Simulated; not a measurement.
# SrIn3MgRh4As4, PBE: a self-consistent calculation at fixed positions

Program: an electronic-structure code (development build), plane waves with its own PAW datasets. The cell is a stack of two films. It was generated, and needn't be a real material.

## Input

Lengths are in Å, energies in eV and positions fractional. Keys for the starting density, mixing and convergence are left out.

```yaml
crystal:
  lattice:
    - [4.144814, -0.092376, 0.013974]
    - [1.032961, 6.141152, 0.007466]
    - [0.035279, 0.005743, 10.572836]
  atoms:
    - { symbol: Sr, position: [0.261839, 0.547317, 0.084641] }
    - { symbol: In, position: [0.770911, 0.44734, 0.372244] }
    - { symbol: In, position: [0.628642, 0.880318, 0.252929] }
    - { symbol: In, position: [0.376952, 0.253932, 0.434142] }
    - { symbol: Mg, position: [0.97099, 0.11432, 0.191417] }
    - { symbol: Rh, position: [0.356232, 0.113737, 0.9145] }
    - { symbol: Rh, position: [0.843237, 0.637477, 0.649245] }
    - { symbol: Rh, position: [0.353407, 0.184382, 0.708367] }
    - { symbol: Rh, position: [0.814031, 0.694291, 0.895075] }
    - { symbol: As, position: [0.402399, 0.437722, 0.585721] }
    - { symbol: As, position: [0.765422, 0.987793, 0.560815] }
    - { symbol: As, position: [0.307622, 0.849835, 0.767448] }
    - { symbol: As, position: [0.822272, 0.33887, 0.827453] }
kpoints:
  mp_grid: { grid: [5, 3, 2], shift: [0.0, 0.0, 0.5] }
magnetization:
  spin_polarized: false
scf:
  occupations: { method: fermi_dirac }
  lower_state_search: "off"
hamiltonian:
  pseudopotentials: { kind: paw }
  xc: pbe
basis:
  ecutwfc: 420
```

## Result

- Free energy: -67287.8826 eV per cell, -5175.9910 eV per atom (its zero depends on the PAW datasets)
- Energy extrapolated to zero smearing: -67287.7588 eV per cell
- Valence electrons: 187
- k-points at the start of the run: 15
- Spin: not polarised

Electrons near each atom are the smooth valence density's integral over a sphere (radii in Å: Sr 1.40, In 1.40, Mg 1.40, Rh 1.40, As 1.40). The spheres may overlap, only waves up to 11 Å⁻¹ are summed, and the values aren't ionic charges.

| Atom | Electrons |
|---|---|
| Sr 1 | 8.10 |
| In 2 | 11.84 |
| In 3 | 11.60 |
| In 4 | 12.53 |
| Mg 5 | 9.16 |
| Rh 6 | 16.52 |
| Rh 7 | 16.47 |
| Rh 8 | 17.27 |
| Rh 9 | 16.35 |
| As 10 | 15.44 |
| As 11 | 14.18 |
| As 12 | 14.50 |
| As 13 | 14.25 |

Long-wave Fourier components of the smooth valence density, as its integral over the cell times exp(-iG·r), in electrons:

| h k l | d, Å | Re | Im |
|---|---|---|---|
| 0 0 1 | 10.573 | -13.0 | 47.4 |
| 0 1 0 | 6.163 | 0.74 | -13.3 |
| 0 1 1 | 5.327 | 7.05 | 8.43 |
| 0 1 -1 | 5.321 | 10.6 | 12.9 |
| 0 0 2 | 5.286 | -17.3 | 5.53 |
| 1 0 0 | 4.103 | -15.8 | 11.7 |
| 0 1 2 | 4.015 | -2.61 | -6.67 |
| 0 1 -2 | 4.010 | -22.0 | -6.46 |
| 1 0 1 | 3.833 | 20.3 | -15.0 |
| 1 0 -1 | 3.817 | 2.88 | -3.64 |
| 1 1 0 | 3.667 | -34.7 | 1.25 |
| 0 0 3 | 3.524 | -6.67 | 20.8 |
| 1 1 1 | 3.472 | 0.49 | -39.2 |
| 1 1 -1 | 3.458 | -6.80 | -4.33 |

This state isn't known to be the ground state.
